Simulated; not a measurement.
# Cl8Ag2Au2, r2SCAN: a self-consistent calculation at fixed positions

Program: an electronic-structure code (development build), plane waves with its own PAW datasets. The cell is a slab in vacuum. It was generated, and needn't be a real material.

## Input

Lengths are in Å, energies in eV and positions fractional. Keys for the starting density, mixing and convergence are left out.

```yaml
crystal:
  lattice:
    - [11.876957, 0.0, 0.0]
    - [0.556337, -6.803139, 0.0]
    - [0.0, 0.0, 11.959132]
  atoms:
    - { symbol: Cl, position: [0.102486, 0.998815, 0.25306] }
    - { symbol: Cl, position: [0.32495, 0.284656, 0.162485] }
    - { symbol: Cl, position: [0.795138, 0.723718, 0.284267] }
    - { symbol: Cl, position: [0.629818, 0.615342, 0.05406] }
    - { symbol: Cl, position: [0.893948, 0.228914, 0.150731] }
    - { symbol: Cl, position: [0.572708, 0.146764, 0.074327] }
    - { symbol: Cl, position: [0.076407, 0.647754, 0.061466] }
    - { symbol: Cl, position: [0.379, 0.760049, 0.134035] }
    - { symbol: Ag, position: [0.713061, 0.107242, 0.270515] }
    - { symbol: Ag, position: [0.196581, 0.596583, 0.267651] }
    - { symbol: Au, position: [0.98662, 0.932686, 0.113987] }
    - { symbol: Au, position: [0.470044, 0.438029, 0.109115] }
kpoints:
  mp_grid: { grid: [2, 3, 1], shift: [0.0, 0.5, 0.0] }
magnetization:
  spin_polarized: false
scf:
  occupations: { method: fermi_dirac, width: 0.0214 }
  lower_state_search: "off"
hamiltonian:
  pseudopotentials: { kind: paw }
  xc: r2scan
basis:
  ecutwfc: 500
```

## Result

- Free energy: -50204.6678 eV per cell, -4183.7223 eV per atom (its zero depends on the PAW datasets)
- Energy extrapolated to zero smearing: -50204.6592 eV per cell
- Valence electrons: 132
- k-points at the start of the run: 4
- Spin: not polarised

Electrons near each atom are the smooth valence density's integral over a sphere (radii in Å: Cl 1.28, Ag 1.40, Au 1.40). The spheres may overlap, only waves up to 11 Å⁻¹ are summed, and the values aren't ionic charges.

| Atom | Electrons |
|---|---|
| Cl 1 | 6.21 |
| Cl 2 | 6.30 |
| Cl 3 | 6.07 |
| Cl 4 | 6.12 |
| Cl 5 | 6.21 |
| Cl 6 | 6.20 |
| Cl 7 | 6.25 |
| Cl 8 | 6.15 |
| Ag 9 | 17.73 |
| Ag 10 | 17.73 |
| Au 11 | 17.95 |
| Au 12 | 17.98 |

Long-wave Fourier components of the smooth valence density, as its integral over the cell times exp(-iG·r), in electrons:

| h k l | d, Å | Re | Im |
|---|---|---|---|
| 0 0 1 | 11.959 | 52.6 | -97.3 |
| 1 0 0 | 11.837 | 1.90 | -0.45 |
| 1 0 1 | 8.413 | -8.21 | -8.04 |
| 1 0 -1 | 8.413 | -5.05 | 2.88 |
| 0 1 0 | 6.803 | -0.60 | 4.15 |
| 1 1 0 | 6.118 | 40.3 | 46.4 |
| 0 0 2 | 5.980 | -31.5 | -51.1 |
| 2 0 0 | 5.919 | 4.69 | -10.5 |
| 0 1 1 | 5.913 | -3.59 | -2.47 |
| 0 1 -1 | 5.913 | -6.15 | 3.65 |
| 1 -1 0 | 5.701 | 8.29 | 7.15 |
| 1 1 1 | 5.447 | 59.4 | -19.1 |
| 1 1 -1 | 5.447 | -16.1 | 39.7 |
| 1 0 2 | 5.337 | -17.5 | 7.91 |

This state isn't known to be the ground state.
